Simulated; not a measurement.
# Cu2Ag2S2, HSE06: a self-consistent calculation at fixed positions

Program: an electronic-structure code (development build), plane waves with its own PAW datasets. The cell is a known structure type with other elements put in, then strained and with its atoms displaced. It was generated, and needn't be a real material.

## Input

Lengths are in Å, energies in eV and positions fractional. Keys for the starting density, mixing and convergence are left out.

```yaml
crystal:
  lattice:
    - [4.066306, -0.001447, -0.001121]
    - [-0.001435, 4.037103, 0.002177]
    - [-0.001723, 0.003376, 6.258683]
  atoms:
    - { symbol: Cu, position: [0.265001, 0.774799, 0.136856], spin: 1.0 }
    - { symbol: Cu, position: [0.754619, 0.247837, 0.885243], spin: 1.0 }
    - { symbol: Ag, position: [0.252924, 0.252358, 0.489714] }
    - { symbol: Ag, position: [0.784002, 0.768522, 0.530975] }
    - { symbol: S, position: [0.243903, 0.219588, 0.892825] }
    - { symbol: S, position: [0.800036, 0.707817, 0.132606] }
kpoints:
  mp_grid: { grid: [3, 3, 2], shift: [0, 0, 0] }
magnetization:
  spin_polarized: true
scf:
  occupations: { method: fermi_dirac, width: 0.0123 }
hamiltonian:
  pseudopotentials: { kind: paw }
  xc: hse06
basis:
  ecutwfc: 420
```

## Result

The hybrid ran on the mesh above. Its free energy and density were then corrected to a 5×5×3 mesh, by adding the change that a PBE run showed between the two meshes.

- Free energy: -30239.2297 eV per cell, -5039.8716 eV per atom (its zero depends on the PAW datasets)
- Valence electrons: 88
- k-points at the start of the run: 10
- Spin: collinear, with every site's spin moment under 0.01 μB

Electrons near each atom are the smooth valence density's integral over a sphere (radii in Å: Cu 1.40, Ag 1.40, S 1.32). The spheres may overlap, only waves up to 11 Å⁻¹ are summed, and the values aren't ionic charges.

| Atom | Electrons |
|---|---|
| Cu 1 | 19.18 |
| Cu 2 | 19.13 |
| Ag 3 | 17.99 |
| Ag 4 | 17.99 |
| S 5 | 5.79 |
| S 6 | 5.83 |

Long-wave Fourier components of the smooth valence density, as the integral over the cell of the density times exp(-iG·r), in electrons:

| h k l | d, Å | Re | Im |
|---|---|---|---|
| 0 0 1 | 6.259 | -1.72 | -0.11 |
| 1 0 0 | 4.066 | 3.21 | -0.46 |
| 0 1 0 | 4.037 | 3.99 | -0.36 |
| 1 0 -1 | 3.411 | 18.4 | 0.34 |
| 1 0 1 | 3.409 | -23.3 | 2.91 |
| 0 1 1 | 3.394 | 22.6 | -2.01 |
| 0 1 -1 | 3.391 | -22.1 | -1.36 |
| 0 0 2 | 3.129 | 24.9 | -3.25 |
| 1 -1 0 | 2.866 | 0.17 | -3.23 |
| 1 1 0 | 2.864 | -0.31 | 0.16 |
| 1 -1 -1 | 2.607 | -37.3 | -2.74 |
| 1 -1 1 | 2.605 | -40.2 | 2.78 |
| 1 1 1 | 2.605 | 35.0 | -8.69 |
| 1 1 -1 | 2.604 | 40.5 | -4.51 |

This state isn't known to be the ground state.
